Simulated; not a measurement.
# Ag3Ca3Ga3, PBE: a self-consistent calculation at fixed positions

Program: an electronic-structure code (development build), plane waves with its own PAW datasets. The cell is a known structure type with other elements put in, then strained and with its atoms displaced. It was generated, and needn't be a real material.

## Input

Lengths are in Å, energies in eV and positions fractional. Keys for the starting density, mixing and convergence are left out.

```yaml
crystal:
  lattice:
    - [7.175859, 0.039543, 0.033521]
    - [-3.553684, 6.328736, -0.081399]
    - [0.019869, -0.04424, 4.304626]
  atoms:
    - { symbol: Ag, position: [0.242865, 0.984483, 0.066596] }
    - { symbol: Ag, position: [0.742038, 0.718111, 0.00637] }
    - { symbol: Ag, position: [0.042333, 0.250369, 0.906178] }
    - { symbol: Ca, position: [0.573799, 0.032895, 0.420747] }
    - { symbol: Ca, position: [0.365801, 0.412507, 0.485852] }
    - { symbol: Ca, position: [0.036277, 0.605001, 0.423363] }
    - { symbol: Ga, position: [0.358951, 0.691643, 0.945988] }
    - { symbol: Ga, position: [0.749191, 0.392093, 0.967822] }
    - { symbol: Ga, position: [0.966437, 0.959318, 0.502549] }
kpoints:
  mp_grid: { grid: [3, 3, 4], shift: [0.5, 0.0, 0.0] }
magnetization:
  spin_polarized: false
scf:
  occupations: { method: fermi_dirac }
  lower_state_search: "off"
hamiltonian:
  pseudopotentials: { kind: paw }
  xc: pbe
basis:
  ecutwfc: 420
```

## Result

- Free energy: -39572.7145 eV per cell, -4396.9683 eV per atom (its zero depends on the PAW datasets)
- Energy extrapolated to zero smearing: -39572.6188 eV per cell
- Valence electrons: 126
- k-points at the start of the run: 19
- Spin: not polarised

Electrons near each atom are the smooth valence density's integral over a sphere (radii in Å: Ag 1.40, Ca 1.40, Ga 1.40). The spheres may overlap, only waves up to 11 Å⁻¹ are summed, and the values aren't ionic charges.

| Atom | Electrons |
|---|---|
| Ag 1 | 18.14 |
| Ag 2 | 18.17 |
| Ag 3 | 18.13 |
| Ca 4 | 8.50 |
| Ca 5 | 8.53 |
| Ca 6 | 8.61 |
| Ga 7 | 12.09 |
| Ga 8 | 12.07 |
| Ga 9 | 12.02 |

Long-wave Fourier components of the smooth valence density, as its integral over the cell times exp(-iG·r), in electrons:

| h k l | d, Å | Re | Im |
|---|---|---|---|
| 0 1 0 | 6.347 | 5.97 | 7.02 |
| 1 0 0 | 6.276 | 15.5 | -3.87 |
| 1 -1 0 | 6.217 | 11.3 | -1.58 |
| 0 0 1 | 4.304 | 32.2 | 0.12 |
| 1 1 0 | 3.663 | 1.19 | -22.5 |
| 1 -2 0 | 3.627 | -1.33 | -15.3 |
| 0 1 -1 | 3.597 | -14.1 | 12.9 |
| 2 -1 0 | 3.588 | 17.7 | 8.88 |
| 1 -1 1 | 3.569 | -14.9 | 0.61 |
| 1 0 -1 | 3.553 | 1.51 | -3.62 |
| 1 0 1 | 3.546 | -3.08 | 7.61 |
| 0 1 1 | 3.529 | 1.85 | -3.90 |
| 1 -1 -1 | 3.509 | 15.1 | -7.72 |
| 0 2 0 | 3.174 | 0.27 | 2.07 |

This state isn't known to be the ground state.
